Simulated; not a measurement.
# Tm2Co4, PBE: a self-consistent calculation at fixed positions

Program: an electronic-structure code (development build), plane waves with its own PAW datasets. The cell matches entry 1524487 of the Crystallography Open Database, at 0.999 times its volume per atom.

## Input

Lengths are in Å, energies in eV and positions fractional. Keys for the starting density, mixing and convergence are left out.

```yaml
crystal:
  lattice:
    - [0.0, 3.56583544, 3.56583544]
    - [3.56583544, 0.0, 3.56583544]
    - [3.56583544, 3.56583544, 0.0]
  atoms:
    - { symbol: Tm, position: [0.0, 0.0, 0.0], spin: 2.0 }
    - { symbol: Tm, position: [0.25, 0.25, 0.25], spin: -2.0 }
    - { symbol: Co, position: [0.625, 0.625, 0.625], spin: 3.0 }
    - { symbol: Co, position: [0.125, 0.625, 0.625], spin: -3.0 }
    - { symbol: Co, position: [0.625, 0.625, 0.125], spin: 3.0 }
    - { symbol: Co, position: [0.625, 0.125, 0.625], spin: -3.0 }
kpoints:
  mp_grid: { grid: [5, 5, 5], shift: [0.0, 0.0, 0.0] }
magnetization:
  spin_polarized: true
scf:
  occupations: { method: fermi_dirac }
hamiltonian:
  pseudopotentials: { kind: paw }
  xc: pbe
basis:
  ecutwfc: 420
```

## Result

- Free energy: -46328.8206 eV per cell, -7721.4701 eV per atom (its zero depends on the PAW datasets)
- Energy extrapolated to zero smearing: -46328.5527 eV per cell
- Valence electrons: 114
- k-points at the start of the run: 63 (the crystal's symmetry wasn't imposed)
- Spin: collinear
- Total spin moment of the cell: about -7.7 μB

Electrons near each atom are the smooth valence density's integral over a sphere (radii in Å: Tm 1.40, Co 1.39). The spheres may overlap, only waves up to 11 Å⁻¹ are summed, and the values aren't ionic charges. The spin moments are the program's own, from other spheres that don't overlap.

| Atom | Electrons | Spin moment, μB |
|---|---|---|
| Tm 1 | 21.09 | -1.34 |
| Tm 2 | 21.09 | -1.34 |
| Co 3 | 16.79 | -1.39 |
| Co 4 | 16.79 | -1.39 |
| Co 5 | 16.79 | -1.39 |
| Co 6 | 16.79 | -1.39 |

Long-wave Fourier components of the smooth valence density, as its integral over the cell times exp(-iG·r), in electrons:

| h k l | d, Å | Re | Im |
|---|---|---|---|
| 0 1 0 | 4.117 | -1.97 | 1.97 |
| 1 0 0 | 4.117 | -1.97 | 1.97 |
| 1 1 1 | 4.117 | -1.97 | -1.97 |
| 0 0 1 | 4.117 | -1.97 | 1.97 |
| 0 1 -1 | 2.521 | 28.0 | 0.00 |
| 1 0 -1 | 2.521 | 28.0 | 0.00 |
| 1 2 1 | 2.521 | 28.0 | 0.00 |
| 1 -1 0 | 2.521 | 28.0 | 0.00 |
| 2 1 1 | 2.521 | 28.0 | 0.00 |
| 1 1 2 | 2.521 | 28.0 | 0.00 |
| 1 -1 1 | 2.150 | 26.7 | -26.7 |
| 1 -1 -1 | 2.150 | 26.7 | 26.7 |
| 2 2 1 | 2.150 | 26.7 | -26.7 |
| 0 1 2 | 2.150 | 26.7 | 26.7 |

This state isn't known to be the ground state. An open f shell has many self-consistent states, and a run often ends in a higher one.
